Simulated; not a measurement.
# DyBr5LiRb2, a composed functional +U: a self-consistent calculation at fixed positions

Program: an electronic-structure code (development build), plane waves with its own PAW datasets. The cell is a crystal's, with a point defect. It was generated, and needn't be a real material.

## Input

Lengths are in Å, energies in eV and positions fractional. Keys for the starting density, mixing and convergence are left out.

```yaml
crystal:
  lattice:
    - [0.003866, 7.712091, 0.015369]
    - [7.950952, 0.003866, 0.006189]
    - [3.972974, 3.846967, -5.622802]
  symmetry: { detect: false, time_reversal: true }
  atoms:
    - { symbol: Dy, position: [0.017291, 0.021285, 0.991191] }
    - { symbol: Br, position: [0.228787, 0.255765, 0.511859] }
    - { symbol: Br, position: [0.742925, 0.756014, 0.502007] }
    - { symbol: Li, position: [0.500524, 0.472888, 0.045106] }
    - { symbol: Br, position: [0.222163, 0.219499, 0.015539] }
    - { symbol: Br, position: [0.272809, 0.753944, 0.018442] }
    - { symbol: Br, position: [0.746746, 0.738503, 0.001203] }
    - { symbol: Rb, position: [0.788333, 0.247074, 0.486297] }
    - { symbol: Rb, position: [0.27919, 0.773063, 0.480017] }
kpoints:
  mp_grid: { grid: [3, 3, 3], shift: [0.5, 0.5, 0.5] }
magnetization:
  spin_polarized: false
scf:
  occupations: { method: gaussian, width: 0.0439 }
hamiltonian:
  pseudopotentials: { kind: paw }
  xc: { exchange: pbe, correlation: lyp }
  hubbard:
    projectors: all-electron-ortho-atomic
    sites: [{ species: Dy, l: f, u_eff: 5.78 }]
basis:
  ecutwfc: 420
```

## Result

- Free energy: -31259.9652 eV per cell, -3473.3295 eV per atom (its zero depends on the PAW datasets)
- Energy extrapolated to zero smearing: -31259.9652 eV per cell
- Valence electrons: 76
- k-points at the start of the run: 14
- Spin: not polarised

Electrons near each atom are the smooth valence density's integral over a sphere (radii in Å: Dy 1.40, Br 1.40, Li 1.40, Rb 1.40). The spheres may overlap, only waves up to 11 Å⁻¹ are summed, and the values aren't ionic charges.

| Atom | Electrons |
|---|---|
| Dy 1 | 18.18 |
| Br 2 | 6.14 |
| Br 3 | 6.09 |
| Li 4 | 2.42 |
| Br 5 | 6.26 |
| Br 6 | 6.10 |
| Br 7 | 6.09 |
| Rb 8 | 7.40 |
| Rb 9 | 7.41 |

Eigenvalues of the Hubbard occupation matrices (for one spin):

- Dy 1 4f: 0.00 0.01 0.99 0.99 0.99 0.99 1.00

Long-wave Fourier components of the smooth valence density, as its integral over the cell times exp(-iG·r), in electrons:

| h k l | d, Å | Re | Im |
|---|---|---|---|
| 0 1 0 | 6.501 | 17.1 | 3.52 |
| 0 1 1 | 6.492 | 15.6 | 4.95 |
| 1 0 0 | 6.376 | 16.0 | -7.80 |
| 1 0 1 | 6.352 | 13.2 | -6.08 |
| 0 0 1 | 5.633 | 11.1 | -1.90 |
| 1 1 1 | 5.538 | 11.0 | -4.59 |
| 1 -1 0 | 5.533 | 22.7 | 3.71 |
| 0 2 1 | 3.975 | 23.5 | -5.43 |
| 1 1 0 | 3.957 | 14.3 | -9.45 |
| 1 -1 -1 | 3.951 | 23.4 | -4.27 |
| 1 -1 1 | 3.944 | 23.5 | -0.63 |
| 1 1 2 | 3.942 | 14.4 | -5.95 |
| 2 0 1 | 3.856 | 22.9 | -4.76 |
| 0 1 -1 | 3.398 | 11.1 | 0.40 |

This state isn't known to be the ground state.
